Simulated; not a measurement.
# Rh5Sr2Ni4, a composed functional: a self-consistent calculation at fixed positions

Program: an electronic-structure code (development build), plane waves with its own PAW datasets. The cell is a known structure type with other elements put in, at an estimated volume. It was generated, and needn't be a real material.

## Input

Lengths are in Å, energies in eV and positions fractional. Keys for the starting density, mixing and convergence are left out.

```yaml
crystal:
  lattice:
    - [-5.659541, 0.0, 0.0]
    - [2.829771, 0.0, 5.941138]
    - [2.829771, 5.113723, 0.0]
  atoms:
    - { symbol: Rh, position: [0.25, 0.5, 0.5] }
    - { symbol: Rh, position: [0.75, 0.5, 0.5] }
    - { symbol: Rh, position: [0.0, 0.0, 0.5] }
    - { symbol: Rh, position: [0.5, 0.0, 0.5] }
    - { symbol: Rh, position: [0.5, 0.0, 0.0] }
    - { symbol: Sr, position: [0.1433, 0.2866, 0.0] }
    - { symbol: Sr, position: [0.8567, 0.7134, 0.0] }
    - { symbol: Ni, position: [0.465, 0.258, 0.672] }
    - { symbol: Ni, position: [0.793, 0.258, 0.328] }
    - { symbol: Ni, position: [0.535, 0.742, 0.328] }
    - { symbol: Ni, position: [0.207, 0.742, 0.672] }
kpoints:
  mp_grid: { grid: [4, 3, 4], shift: [0.0, 0.0, 0.5] }
magnetization:
  spin_polarized: false
scf:
  occupations: { method: fermi_dirac }
  lower_state_search: "off"
hamiltonian:
  pseudopotentials: { kind: paw }
  xc:
    exchange: { pbe: { weight: 1.0, kappa: 1.066, mu: 0.1309 } }
    correlation: pbe
basis:
  ecutwfc: 420
```

## Result

- Free energy: -61881.2318 eV per cell, -5625.5665 eV per atom (its zero depends on the PAW datasets)
- Energy extrapolated to zero smearing: -61880.9785 eV per cell
- Valence electrons: 177
- k-points at the start of the run: 16
- Spin: not polarised

Electrons near each atom are the smooth valence density's integral over a sphere (radii in Å: Rh 1.40, Sr 1.40, Ni 1.38). The spheres may overlap, only waves up to 11 Å⁻¹ are summed, and the values aren't ionic charges.

| Atom | Electrons |
|---|---|
| Rh 1 | 16.84 |
| Rh 2 | 16.84 |
| Rh 3 | 16.62 |
| Rh 4 | 16.62 |
| Rh 5 | 16.58 |
| Sr 6 | 8.11 |
| Sr 7 | 8.11 |
| Ni 8 | 18.68 |
| Ni 9 | 18.68 |
| Ni 10 | 18.68 |
| Ni 11 | 18.68 |

Long-wave Fourier components of the smooth valence density, as its integral over the cell times exp(-iG·r), in electrons:

| h k l | d, Å | Re | Im |
|---|---|---|---|
| 0 1 0 | 5.941 | 8.10 | 0.00 |
| 0 0 1 | 5.114 | -58.9 | 0.00 |
| 1 0 -1 | 4.571 | -27.7 | 0.00 |
| 1 -1 0 | 4.571 | -27.7 | 0.00 |
| 1 -1 -1 | 4.571 | -27.7 | 0.00 |
| 1 0 0 | 4.571 | -27.7 | 0.00 |
| 0 1 1 | 3.876 | 11.4 | 0.00 |
| 0 1 -1 | 3.876 | 11.4 | 0.00 |
| 1 -2 0 | 3.093 | 1.87 | 0.00 |
| 1 1 0 | 3.093 | 1.88 | 0.00 |
| 1 1 -1 | 3.093 | 1.88 | 0.00 |
| 1 -2 -1 | 3.093 | 1.87 | 0.00 |
| 0 2 0 | 2.971 | -9.05 | 0.00 |
| 1 0 -2 | 2.836 | 31.4 | 0.00 |

This state isn't known to be the ground state.
